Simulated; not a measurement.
# Ta2Br6Ag2, a composed functional: a self-consistent calculation at fixed positions

Program: an electronic-structure code (development build), plane waves with its own PAW datasets. The cell is a known structure type with other elements put in, at an estimated volume. It was generated, and needn't be a real material.

## Input

Lengths are in Å, energies in eV and positions fractional. Keys for the starting density, mixing and convergence are left out.

```yaml
crystal:
  lattice:
    - [7.136741, 0.0, 0.0]
    - [-3.56837, 6.180605, 0.0]
    - [0.0, -4.120399, 5.902383]
  atoms:
    - { symbol: Ta, position: [0.0, 0.0, 0.0] }
    - { symbol: Ta, position: [0.5, 0.0, 0.5] }
    - { symbol: Br, position: [0.8108, 0.5117, 0.753] }
    - { symbol: Br, position: [0.2413, 0.0521, 0.753] }
    - { symbol: Br, position: [0.7009, 0.9422, 0.753] }
    - { symbol: Br, position: [0.7413, 0.9422, 0.253] }
    - { symbol: Br, position: [0.2009, 0.5117, 0.253] }
    - { symbol: Br, position: [0.3108, 0.0521, 0.253] }
    - { symbol: Ag, position: [0.2492, 0.4984, 0.7476] }
    - { symbol: Ag, position: [0.7492, 0.4984, 0.2476] }
kpoints:
  mp_grid: { grid: [3, 4, 3], shift: [0.0, 0.5, 0.0] }
magnetization:
  spin_polarized: false
scf:
  occupations: { method: cold, width: 0.0404 }
  lower_state_search: "off"
hamiltonian:
  pseudopotentials: { kind: paw }
  xc: { exchange: { rpw86: 0.42, b88: 0.58 }, correlation: lyp }
basis:
  ecutwfc: 420
```

## Result

- Free energy: -52003.6314 eV per cell, -5200.3631 eV per atom (its zero depends on the PAW datasets)
- Energy extrapolated to zero smearing: -52003.6313 eV per cell
- Valence electrons: 106
- k-points at the start of the run: 18
- Spin: not polarised

Electrons near each atom are the smooth valence density's integral over a sphere (radii in Å: Ta 1.40, Br 1.40, Ag 1.40). The spheres may overlap, only waves up to 11 Å⁻¹ are summed, and the values aren't ionic charges.

| Atom | Electrons |
|---|---|
| Ta 1 | 11.25 |
| Ta 2 | 11.25 |
| Br 3 | 6.22 |
| Br 4 | 6.22 |
| Br 5 | 6.21 |
| Br 6 | 6.22 |
| Br 7 | 6.22 |
| Br 8 | 6.21 |
| Ag 9 | 17.83 |
| Ag 10 | 17.83 |

Long-wave Fourier components of the smooth valence density, as its integral over the cell times exp(-iG·r), in electrons:

| h k l | d, Å | Re | Im |
|---|---|---|---|
| 1 0 -1 | 5.068 | -3.88 | -0.78 |
| 1 -1 1 | 5.068 | -3.88 | 0.78 |
| 0 1 0 | 5.068 | -3.88 | 0.78 |
| 0 1 -2 | 3.599 | 37.3 | -1.68 |
| 1 0 1 | 3.599 | 37.4 | 1.68 |
| 1 -1 -1 | 3.599 | 37.3 | -1.68 |
| 1 1 -1 | 3.568 | 35.6 | 0.00 |
| 1 -2 1 | 3.568 | 35.6 | 0.00 |
| 2 -1 0 | 3.568 | 35.6 | 0.00 |
| 1 1 0 | 3.054 | -7.69 | 0.16 |
| 1 1 -2 | 3.054 | 7.69 | 0.16 |
| 1 -2 0 | 3.054 | 7.70 | 0.16 |
| 1 -2 2 | 3.054 | -7.69 | 0.16 |
| 2 -1 1 | 3.054 | 7.68 | -0.16 |

This state isn't known to be the ground state.
